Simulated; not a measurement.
# SeCs2Br6, a composed functional: a self-consistent calculation at fixed positions

Program: an electronic-structure code (development build), plane waves with its own PAW datasets. The cell is a known structure type with other elements put in, then strained and with its atoms displaced. It was generated, and needn't be a real material.

## Input

Lengths are in Å, energies in eV and positions fractional. Keys for the starting density, mixing and convergence are left out.

```yaml
crystal:
  lattice:
    - [0.030051, 5.203969, 5.217965]
    - [5.271341, 0.020876, 5.22714]
    - [5.282319, 5.224122, 0.009898]
  atoms:
    - { symbol: Se, position: [0.969845, 0.018615, 0.002661] }
    - { symbol: Cs, position: [0.279038, 0.21788, 0.275032] }
    - { symbol: Cs, position: [0.736429, 0.723708, 0.74017] }
    - { symbol: Br, position: [0.733405, 0.265518, 0.227943] }
    - { symbol: Br, position: [0.253623, 0.761879, 0.218514] }
    - { symbol: Br, position: [0.248588, 0.74761, 0.786779] }
    - { symbol: Br, position: [0.758417, 0.249005, 0.720284] }
    - { symbol: Br, position: [0.22799, 0.196754, 0.795248] }
    - { symbol: Br, position: [0.769142, 0.758906, 0.24679] }
kpoints:
  mp_grid: { grid: [3, 3, 3], shift: [0.0, 0.5, 0.5] }
magnetization:
  spin_polarized: false
scf:
  occupations: { method: gaussian, width: 0.0114 }
  lower_state_search: "off"
hamiltonian:
  pseudopotentials: { kind: paw }
  xc: { exchange: r2scan, correlation: pbe }
basis:
  ecutwfc: 500
```

## Result

- Free energy: -33611.6174 eV per cell, -3734.6242 eV per atom (its zero depends on the PAW datasets)
- Energy extrapolated to zero smearing: -33611.6174 eV per cell
- Valence electrons: 76
- k-points at the start of the run: 14
- Spin: not polarised

Electrons near each atom are the smooth valence density's integral over a sphere (radii in Å: Se 1.40, Cs 1.40, Br 1.40). The spheres may overlap, only waves up to 11 Å⁻¹ are summed, and the values aren't ionic charges.

| Atom | Electrons |
|---|---|
| Se 1 | 15.01 |
| Cs 2 | 6.71 |
| Cs 3 | 6.72 |
| Br 4 | 6.12 |
| Br 5 | 6.10 |
| Br 6 | 6.13 |
| Br 7 | 6.09 |
| Br 8 | 6.24 |
| Br 9 | 6.19 |

Long-wave Fourier components of the smooth valence density, as its integral over the cell times exp(-iG·r), in electrons:

| h k l | d, Å | Re | Im |
|---|---|---|---|
| 1 1 1 | 6.059 | 20.7 | 1.04 |
| 0 0 1 | 6.044 | 16.5 | -0.47 |
| 0 1 0 | 6.027 | 16.2 | -1.15 |
| 1 0 0 | 6.013 | 13.2 | 2.64 |
| 0 1 1 | 5.262 | 12.1 | -0.80 |
| 1 1 0 | 5.218 | 12.8 | -2.68 |
| 1 0 1 | 5.204 | 12.0 | 0.66 |
| 1 1 2 | 3.714 | 12.8 | -2.00 |
| 1 2 1 | 3.712 | 12.6 | 1.59 |
| 1 0 -1 | 3.698 | 12.4 | -1.19 |
| 1 -1 0 | 3.685 | 11.5 | -0.02 |
| 2 1 1 | 3.685 | 11.6 | 2.56 |
| 0 1 -1 | 3.684 | 12.7 | 0.56 |
| 1 2 2 | 3.177 | 8.08 | -1.10 |

This state isn't known to be the ground state.
